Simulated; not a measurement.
# C2Br6, B3LYP: a self-consistent calculation at fixed positions

Program: an electronic-structure code (development build), plane waves with its own PAW datasets. The system is an isolated atom, molecule or cluster in a periodic box.

## Input

Lengths are in Å, energies in eV and positions fractional. Keys for the starting density, mixing and convergence are left out.

```yaml
crystal:
  lattice:
    - [12.850027, 0.0, 0.0]
    - [0.0, 13.609992, 0.0]
    - [0.0, 0.0, 13.478013]
  atoms:
    - { symbol: C, position: [0.524494791, 0.454702193, 0.532963676] }
    - { symbol: C, position: [0.479373931, 0.552255245, 0.485780483] }
    - { symbol: Br, position: [0.616505529, 0.472531199, 0.634373831] }
    - { symbol: Br, position: [0.410929942, 0.362080614, 0.552395006] }
    - { symbol: Br, position: [0.606491788, 0.394748811, 0.41780735] }
    - { symbol: Br, position: [0.588565805, 0.637919386, 0.439629734] }
    - { symbol: Br, position: [0.383494471, 0.54378667, 0.365626169] }
    - { symbol: Br, position: [0.39399115, 0.620476964, 0.585571101] }
kpoints:
  mp_grid: { grid: [1, 1, 1], shift: [0, 0, 0] }
magnetization:
  spin_polarized: false
scf:
  occupations: { method: gaussian, width: 0.0197 }
hamiltonian:
  pseudopotentials: { kind: paw }
  xc: b3lyp
basis:
  ecutwfc: 420
```

## Result

- Free energy: -17265.6742 eV per cell, -2158.2093 eV per atom (its zero depends on the PAW datasets)
- Valence electrons: 50
- k-points at the start of the run: 1
- Spin: not polarised

Electrons near each atom are the smooth valence density's integral over a sphere (radii in Å: C 1.06, Br 1.40). The spheres may overlap, only waves up to 11 Å⁻¹ are summed, and the values aren't ionic charges.

| Atom | Electrons |
|---|---|
| C 1 | 4.04 |
| C 2 | 3.92 |
| Br 3 | 6.29 |
| Br 4 | 6.15 |
| Br 5 | 6.10 |
| Br 6 | 6.19 |
| Br 7 | 6.07 |
| Br 8 | 6.14 |

Long-wave Fourier components of the smooth valence density, as its integral over the cell times exp(-iG·r), in electrons:

| h k l | d, Å | Re | Im |
|---|---|---|---|
| 0 1 0 | 13.610 | -39.2 | 1.30 |
| 0 0 1 | 13.478 | -40.6 | 0.19 |
| 1 0 0 | 12.850 | -39.3 | 0.06 |
| 0 1 1 | 9.577 | 33.1 | -1.04 |
| 0 1 -1 | 9.577 | 29.8 | -0.71 |
| 1 1 0 | 9.344 | 33.0 | -1.40 |
| 1 -1 0 | 9.344 | 28.6 | 0.61 |
| 1 0 1 | 9.300 | 32.1 | -0.29 |
| 1 0 -1 | 9.300 | 32.5 | 0.17 |
| 1 1 1 | 7.679 | -25.9 | 1.19 |
| 1 1 -1 | 7.679 | -26.5 | 0.81 |
| 1 -1 1 | 7.679 | -20.8 | -0.14 |
| 1 -1 -1 | 7.679 | -26.9 | -0.58 |
| 0 2 0 | 6.805 | 16.0 | -1.48 |

This state isn't known to be the ground state.
